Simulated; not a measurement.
# Ru2VGa, PBE: a self-consistent calculation at fixed positions

Program: an electronic-structure code (development build), plane waves with its own PAW datasets. The cell is a known structure type with other elements put in, then strained and with its atoms displaced. It was generated, and needn't be a real material.

## Input

Lengths are in Å, energies in eV and positions fractional. Keys for the starting density, mixing and convergence are left out.

```yaml
crystal:
  lattice:
    - [0.020871, 3.1272, 3.147737]
    - [3.12631, 0.026243, 3.142365]
    - [3.144341, 3.139859, 0.008213]
  atoms:
    - { symbol: Ru, position: [0.217792, 0.31959, 0.332753] }
    - { symbol: Ru, position: [0.698631, 0.682468, 0.812061] }
    - { symbol: V, position: [0.502439, 0.44546, 0.608775] }
    - { symbol: Ga, position: [0.940598, 0.977634, 0.062077] }
kpoints:
  mp_grid: { grid: [5, 5, 5], shift: [0.0, 0.0, 0.5] }
magnetization:
  spin_polarized: false
scf:
  occupations: { method: methfessel_paxton, width: 0.0228 }
  lower_state_search: "off"
hamiltonian:
  pseudopotentials: { kind: paw }
  xc: pbe
basis:
  ecutwfc: 420
```

## Result

- Free energy: -18452.6714 eV per cell, -4613.1678 eV per atom (its zero depends on the PAW datasets)
- Energy extrapolated to zero smearing: -18452.6714 eV per cell
- Valence electrons: 58
- k-points at the start of the run: 63
- Spin: not polarised

Electrons near each atom are the smooth valence density's integral over a sphere (radii in Å: Ru 1.40, V 1.40, Ga 1.40). The spheres may overlap, only waves up to 11 Å⁻¹ are summed, and the values aren't ionic charges.

| Atom | Electrons |
|---|---|
| Ru 1 | 15.30 |
| Ru 2 | 15.26 |
| V 3 | 12.35 |
| Ga 4 | 12.40 |

Long-wave Fourier components of the smooth valence density, as the integral over the cell of the density times exp(-iG·r), in electrons:

| h k l | d, Å | Re | Im |
|---|---|---|---|
| 1 1 1 | 3.634 | 12.8 | 2.17 |
| 0 0 1 | 3.621 | 0.64 | 2.77 |
| 1 0 0 | 3.602 | -1.38 | 3.42 |
| 0 1 0 | 3.594 | -8.36 | -1.71 |
| 1 1 0 | 3.141 | -0.92 | 2.85 |
| 0 1 1 | 3.125 | 1.30 | 2.69 |
| 1 0 1 | 3.120 | -3.70 | -1.91 |
| 1 1 2 | 2.222 | 19.1 | -14.0 |
| 2 1 1 | 2.218 | 23.4 | 1.98 |
| 1 2 1 | 2.216 | 20.7 | 0.39 |
| 1 0 -1 | 2.214 | 20.6 | 18.0 |
| 0 1 -1 | 2.209 | 21.0 | 14.6 |
| 1 -1 0 | 2.194 | 25.1 | 2.81 |
| 2 2 1 | 1.897 | -8.94 | 3.59 |

This state isn't known to be the ground state.
